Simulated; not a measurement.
# Ag4Al4S8, PBE: a self-consistent calculation at fixed positions

Program: an electronic-structure code (development build), plane waves with its own PAW datasets. The cell is a slab in vacuum. It was generated, and needn't be a real material.

## Input

Lengths are in Å, energies in eV and positions fractional. Keys for the starting density, mixing and convergence are left out.

```yaml
crystal:
  lattice:
    - [5.776879, 0.0, 0.0]
    - [2.758665, 5.872076, 0.0]
    - [0.0, 0.0, 26.86891862]
  atoms:
    - { symbol: Ag, position: [0.871151, 0.312105, 0.44093426] }
    - { symbol: Ag, position: [0.654586, 0.794462, 0.62447951] }
    - { symbol: Ag, position: [0.156239, 0.701803, 0.39647311] }
    - { symbol: Ag, position: [0.953213, 0.171973, 0.57743855] }
    - { symbol: Al, position: [0.461649, 0.081095, 0.35223285] }
    - { symbol: Al, position: [0.257915, 0.55367, 0.53334157] }
    - { symbol: Al, position: [0.55706, 0.941248, 0.48797447] }
    - { symbol: Al, position: [0.34436, 0.407821, 0.67138763] }
    - { symbol: S, position: [0.415977, 0.781113, 0.32861237] }
    - { symbol: S, position: [0.196612, 0.245176, 0.50879425] }
    - { symbol: S, position: [0.064323, 0.379737, 0.36238565] }
    - { symbol: S, position: [0.871563, 0.837227, 0.54525032] }
    - { symbol: S, position: [0.699744, 0.017156, 0.41816899] }
    - { symbol: S, position: [0.512652, 0.471199, 0.60032322] }
    - { symbol: S, position: [0.459808, 0.649175, 0.47436799] }
    - { symbol: S, position: [0.242529, 0.118839, 0.65431256] }
kpoints:
  mp_grid: { grid: [4, 3, 1], shift: [0.0, 0.5, 0.0] }
magnetization:
  spin_polarized: false
scf:
  occupations: { method: fermi_dirac }
hamiltonian:
  pseudopotentials: { kind: paw }
  xc: pbe
basis:
  ecutwfc: 420
efield:
  axis: 3
  dipole_correction: true
```

## Result

- Free energy: -39734.1204 eV per cell, -2483.3825 eV per atom (its zero depends on the PAW datasets)
- Energy extrapolated to zero smearing: -39733.9767 eV per cell
- Valence electrons: 136
- k-points at the start of the run: 7
- Spin: not polarised

Electrons near each atom are the smooth valence density's integral over a sphere (radii in Å: Ag 1.40, Al 1.40, S 1.32). The spheres may overlap, only waves up to 11 Å⁻¹ are summed, and the values aren't ionic charges.

| Atom | Electrons |
|---|---|
| Ag 1 | 18.03 |
| Ag 2 | 17.94 |
| Ag 3 | 17.97 |
| Ag 4 | 18.05 |
| Al 5 | 2.35 |
| Al 6 | 2.57 |
| Al 7 | 2.60 |
| Al 8 | 2.01 |
| S 9 | 5.23 |
| S 10 | 5.52 |
| S 11 | 5.25 |
| S 12 | 5.52 |
| S 13 | 5.54 |
| S 14 | 5.48 |
| S 15 | 5.51 |
| S 16 | 5.29 |

Long-wave Fourier components of the smooth valence density, as its integral over the cell times exp(-iG·r), in electrons:

| h k l | d, Å | Re | Im |
|---|---|---|---|
| 0 0 1 | 26.869 | -109 | 1.21 |
| 0 0 2 | 13.434 | 46.7 | -1.16 |
| 0 0 3 | 8.956 | 12.9 | -1.18 |
| 0 0 4 | 6.717 | -42.2 | 5.69 |
| 0 1 0 | 5.872 | 2.05 | 1.21 |
| 0 1 1 | 5.737 | 3.44 | 13.3 |
| 0 1 -1 | 5.737 | -5.10 | -7.17 |
| 0 1 2 | 5.381 | -6.36 | -28.8 |
| 0 1 -2 | 5.381 | 2.87 | 3.80 |
| 0 0 5 | 5.374 | 40.6 | -10.3 |
| 1 0 0 | 5.229 | 17.5 | 7.21 |
| 1 1 0 | 5.138 | 6.25 | -20.4 |
| 1 0 1 | 5.132 | -31.2 | -17.0 |
| 1 0 -1 | 5.132 | -5.29 | -0.73 |

This state isn't known to be the ground state.
